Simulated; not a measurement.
# C8As2Tm2, PBE: a self-consistent calculation at fixed positions

Program: an electronic-structure code (development build), plane waves with its own PAW datasets. The cell is a known structure type with other elements put in, then strained and with its atoms displaced. It was generated, and needn't be a real material.

## Input

Lengths are in Å, energies in eV and positions fractional. Keys for the starting density, mixing and convergence are left out.

```yaml
crystal:
  lattice:
    - [-3.464894, 3.46362, 3.109685]
    - [3.463148, -3.452526, 3.095299]
    - [3.480156, 3.467788, -3.097255]
  atoms:
    - { symbol: C, position: [0.500527, 0.322737, 0.175543] }
    - { symbol: C, position: [0.078541, 0.398948, 0.307624] }
    - { symbol: C, position: [0.149184, 0.32204, 0.820809] }
    - { symbol: C, position: [0.094679, 0.762613, 0.686132] }
    - { symbol: C, position: [0.239222, 0.921464, 0.320454] }
    - { symbol: C, position: [0.676239, 0.499101, 0.818576] }
    - { symbol: C, position: [0.627543, 0.943717, 0.692418] }
    - { symbol: C, position: [0.645041, 0.826136, 0.161647] }
    - { symbol: As, position: [0.519875, 0.508547, 0.003436] }
    - { symbol: As, position: [0.265138, 0.766381, 0.525352] }
    - { symbol: Tm, position: [0.006912, 0.00336, 0.003074] }
    - { symbol: Tm, position: [0.732024, 0.228073, 0.480433] }
kpoints:
  mp_grid: { grid: [4, 4, 4], shift: [0.0, 0.0, 0.5] }
magnetization:
  spin_polarized: false
scf:
  occupations: { method: fermi_dirac }
  lower_state_search: "off"
hamiltonian:
  pseudopotentials: { kind: paw }
  xc: pbe
basis:
  ecutwfc: 420
```

## Result

- Free energy: -37506.1410 eV per cell, -3125.5118 eV per atom (its zero depends on the PAW datasets)
- Energy extrapolated to zero smearing: -37505.8605 eV per cell
- Valence electrons: 108
- k-points at the start of the run: 32
- Spin: not polarised

Electrons near each atom are the smooth valence density's integral over a sphere (radii in Å: C 1.06, As 1.40, Tm 1.40). The spheres may overlap, only waves up to 11 Å⁻¹ are summed, and the values aren't ionic charges.

| Atom | Electrons |
|---|---|
| C 1 | 3.91 |
| C 2 | 3.71 |
| C 3 | 3.71 |
| C 4 | 4.14 |
| C 5 | 3.84 |
| C 6 | 4.00 |
| C 7 | 3.87 |
| C 8 | 4.30 |
| As 9 | 17.20 |
| As 10 | 16.80 |
| Tm 11 | 21.42 |
| Tm 12 | 21.32 |

Long-wave Fourier components of the smooth valence density, as its integral over the cell times exp(-iG·r), in electrons:

| h k l | d, Å | Re | Im |
|---|---|---|---|
| 0 0 1 | 4.916 | 1.31 | -0.78 |
| 1 -1 0 | 4.895 | 0.08 | -0.85 |
| 1 0 0 | 4.631 | 2.37 | 6.19 |
| 1 0 -1 | 4.628 | 5.28 | -5.37 |
| 0 1 0 | 4.625 | 9.78 | -5.43 |
| 0 1 -1 | 4.615 | 5.98 | 5.89 |
| 1 -1 -1 | 3.472 | 59.2 | -0.82 |
| 1 -1 1 | 3.466 | 59.2 | -1.21 |
| 1 1 -1 | 3.103 | 0.12 | -4.87 |
| 0 1 1 | 2.781 | -4.35 | 2.70 |
| 1 0 1 | 2.781 | 7.07 | -1.00 |
| 1 0 -2 | 2.779 | 5.79 | 2.89 |
| 2 -1 -1 | 2.775 | 3.66 | 3.02 |
| 0 1 -2 | 2.774 | -1.42 | -1.89 |

This state isn't known to be the ground state.
